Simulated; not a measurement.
# Sn2S2, r2SCAN: a self-consistent calculation at fixed positions

Program: an electronic-structure code (development build), plane waves with its own PAW datasets. The cell matches entry 9008295 of the Crystallography Open Database, at 1.015 times its volume per atom.

## Input

Lengths are in Å, energies in eV and positions fractional. Keys for the starting density, mixing and convergence are left out.

```yaml
crystal:
  lattice:
    - [2.08438987, 5.768755, 0.0]
    - [2.08438987, -5.768755, 0.0]
    - [0.0, 0.0, -4.19792503]
  atoms:
    - { symbol: Sn, position: [0.12, 0.88, 0.75] }
    - { symbol: Sn, position: [0.88, 0.12, 0.25] }
    - { symbol: S, position: [0.349, 0.651, 0.75] }
    - { symbol: S, position: [0.651, 0.349, 0.25] }
kpoints:
  mp_grid: { grid: [5, 5, 4], shift: [0.5, 0.5, 0.5] }
magnetization:
  spin_polarized: false
scf:
  occupations: { method: fermi_dirac }
  lower_state_search: "off"
hamiltonian:
  pseudopotentials: { kind: paw }
  xc: r2scan
basis:
  ecutwfc: 500
```

## Result

- Free energy: -13890.6351 eV per cell, -3472.6588 eV per atom (its zero depends on the PAW datasets)
- Energy extrapolated to zero smearing: -13890.6350 eV per cell
- Valence electrons: 40
- k-points at the start of the run: 18
- Spin: not polarised

Electrons near each atom are the smooth valence density's integral over a sphere (radii in Å: Sn 1.40, S 1.32). The spheres may overlap, only waves up to 11 Å⁻¹ are summed, and the values aren't ionic charges.

| Atom | Electrons |
|---|---|
| Sn 1 | 11.98 |
| Sn 2 | 11.98 |
| S 3 | 5.25 |
| S 4 | 5.25 |

Long-wave Fourier components of the smooth valence density, as its integral over the cell times exp(-iG·r), in electrons:

| h k l | d, Å | Re | Im |
|---|---|---|---|
| 1 -1 0 | 5.769 | -1.59 | 0.00 |
| 0 1 0 | 3.921 | 9.92 | 0.00 |
| 1 0 0 | 3.921 | 9.92 | 0.00 |
| 1 -1 1 | 3.394 | 11.7 | 0.00 |
| 1 -1 -1 | 3.394 | -11.7 | 0.00 |
| 2 -2 0 | 2.884 | -19.3 | 0.00 |
| 0 1 1 | 2.865 | -14.6 | 0.00 |
| 0 1 -1 | 2.865 | 14.6 | 0.00 |
| 1 0 1 | 2.865 | 14.6 | 0.00 |
| 1 0 -1 | 2.865 | -14.6 | 0.00 |
| 1 -2 0 | 2.827 | -5.15 | 0.00 |
| 2 -1 0 | 2.827 | -5.15 | 0.00 |
| 2 -2 1 | 2.377 | 3.62 | 0.00 |
| 2 -2 -1 | 2.377 | -3.62 | 0.00 |

This state isn't known to be the ground state.
